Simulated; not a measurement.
# NiNCe, r2SCAN: a self-consistent calculation at fixed positions

Program: an electronic-structure code (development build), plane waves with its own PAW datasets. The cell is disordered. It was generated, and needn't be a real material.

## Input

Lengths are in Å, energies in eV and positions fractional. Keys for the starting density, mixing and convergence are left out.

```yaml
crystal:
  lattice:
    - [4.174334, -0.018043, 0.399485]
    - [0.466872, 3.954207, 0.009395]
    - [-0.237886, -0.368604, 4.446783]
  atoms:
    - { symbol: Ni, position: [0.903151, 0.91941, 0.995118] }
    - { symbol: "N", position: [0.627344, 0.448489, 0.947537] }
    - { symbol: Ce, position: [0.22134, 0.402483, 0.460835] }
kpoints:
  mp_grid: { grid: [4, 5, 4], shift: [0.0, 0.0, 0.5] }
magnetization:
  spin_polarized: false
scf:
  occupations: { method: fermi_dirac }
  lower_state_search: standard
hamiltonian:
  pseudopotentials: { kind: paw }
  xc: r2scan
basis:
  ecutwfc: 500
```

## Result

- Free energy: -12817.8915 eV per cell, -4272.6305 eV per atom (its zero depends on the PAW datasets)
- Energy extrapolated to zero smearing: -12817.7540 eV per cell
- Valence electrons: 35
- k-points at the start of the run: 40
- Spin: not polarised

Electrons near each atom are the smooth valence density's integral over a sphere (radii in Å: Ni 1.38, N 1.02, Ce 1.40). The spheres may overlap, only waves up to 11 Å⁻¹ are summed, and the values aren't ionic charges.

| Atom | Electrons |
|---|---|
| Ni 1 | 17.15 |
| N 2 | 4.44 |
| Ce 3 | 9.13 |

Long-wave Fourier components of the smooth valence density, as its integral over the cell times exp(-iG·r), in electrons:

| h k l | d, Å | Re | Im |
|---|---|---|---|
| 0 0 1 | 4.446 | 12.7 | 0.09 |
| 1 0 0 | 4.161 | 11.0 | 4.98 |
| 0 1 0 | 3.940 | 4.05 | 2.32 |
| 1 0 1 | 3.121 | 5.92 | 14.1 |
| 0 1 -1 | 3.092 | 13.2 | 8.07 |
| 1 1 0 | 3.044 | 5.91 | 14.0 |
| 1 0 -1 | 2.962 | 10.1 | 14.8 |
| 0 1 1 | 2.824 | 11.5 | 7.87 |
| 1 -1 0 | 2.707 | 15.8 | 1.93 |
| 1 1 -1 | 2.550 | 9.54 | 6.09 |
| 1 1 1 | 2.475 | 10.5 | 9.10 |
| 1 -1 1 | 2.419 | 13.3 | -3.28 |
| 0 0 2 | 2.223 | 15.1 | 3.13 |
| 1 -1 -1 | 2.219 | 10.1 | -3.26 |

This state isn't known to be the ground state.
